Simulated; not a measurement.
# O7Cu3YBa2, PBE: a self-consistent calculation at fixed positions

Program: an electronic-structure code (development build), plane waves with its own PAW datasets. The cell matches entry 1530713 of the Crystallography Open Database, at 1.012 times its volume per atom.

## Input

Lengths are in Å, energies in eV and positions fractional. Keys for the starting density, mixing and convergence are left out.

```yaml
crystal:
  lattice:
    - [3.8331794, 0.0, 0.0]
    - [0.0, 3.89783375, 0.0]
    - [0.0, 0.0, 11.68496768]
  atoms:
    - { symbol: O, position: [0.5, 0.0, 0.3782] }
    - { symbol: O, position: [0.5, 0.0, 0.6218] }
    - { symbol: Cu, position: [0.0, 0.0, 0.0] }
    - { symbol: O, position: [0.0, 0.5, 0.3768] }
    - { symbol: O, position: [0.0, 0.5, 0.6232] }
    - { symbol: Cu, position: [0.0, 0.0, 0.3547] }
    - { symbol: Cu, position: [0.0, 0.0, 0.6453] }
    - { symbol: "Y", position: [0.5, 0.5, 0.5] }
    - { symbol: Ba, position: [0.5, 0.5, 0.185] }
    - { symbol: Ba, position: [0.5, 0.5, 0.815] }
    - { symbol: O, position: [0.0, 0.0, 0.1606] }
    - { symbol: O, position: [0.0, 0.0, 0.8394] }
    - { symbol: O, position: [0.0, 0.5, 0.0] }
kpoints:
  mp_grid: { grid: [5, 5, 2], shift: [0.0, 0.5, 0.0] }
magnetization:
  spin_polarized: true
scf:
  occupations: { method: fermi_dirac }
hamiltonian:
  pseudopotentials: { kind: paw }
  xc: pbe
basis:
  ecutwfc: 420
```

## Result

- Free energy: -39601.6505 eV per cell, -3046.2808 eV per atom (its zero depends on the PAW datasets)
- Energy extrapolated to zero smearing: -39601.5747 eV per cell
- Valence electrons: 130
- k-points at the start of the run: 18
- Spin: collinear, with every site's spin moment under 0.01 μB

Electrons near each atom are the smooth valence density's integral over a sphere (radii in Å: O 0.95, Cu 1.40, Y 1.40, Ba 1.40). The spheres may overlap, only waves up to 11 Å⁻¹ are summed, and the values aren't ionic charges.

| Atom | Electrons |
|---|---|
| O 1 | 5.68 |
| O 2 | 5.68 |
| Cu 3 | 19.26 |
| O 4 | 5.68 |
| O 5 | 5.68 |
| Cu 6 | 19.11 |
| Cu 7 | 19.11 |
| Y 8 | 8.94 |
| Ba 9 | 7.39 |
| Ba 10 | 7.39 |
| O 11 | 5.62 |
| O 12 | 5.62 |
| O 13 | 5.60 |

Long-wave Fourier components of the smooth valence density, as its integral over the cell times exp(-iG·r), in electrons:

| h k l | d, Å | Re | Im |
|---|---|---|---|
| 0 0 1 | 11.685 | -11.9 | 0.00 |
| 0 0 2 | 5.843 | 8.71 | 0.00 |
| 0 1 0 | 3.898 | 35.8 | 0.00 |
| 0 0 3 | 3.895 | 37.3 | 0.00 |
| 1 0 0 | 3.833 | 46.2 | 0.00 |
| 0 1 1 | 3.697 | -0.58 | 0.00 |
| 0 1 -1 | 3.697 | -0.58 | 0.00 |
| 1 0 1 | 3.642 | 9.64 | 0.00 |
| 1 0 -1 | 3.642 | 9.64 | 0.00 |
| 0 1 2 | 3.243 | -1.63 | 0.00 |
| 0 1 -2 | 3.243 | -1.63 | 0.00 |
| 1 0 2 | 3.205 | 7.44 | 0.00 |
| 1 0 -2 | 3.205 | 7.44 | 0.00 |
| 0 0 4 | 2.921 | -24.8 | 0.00 |

This state isn't known to be the ground state.
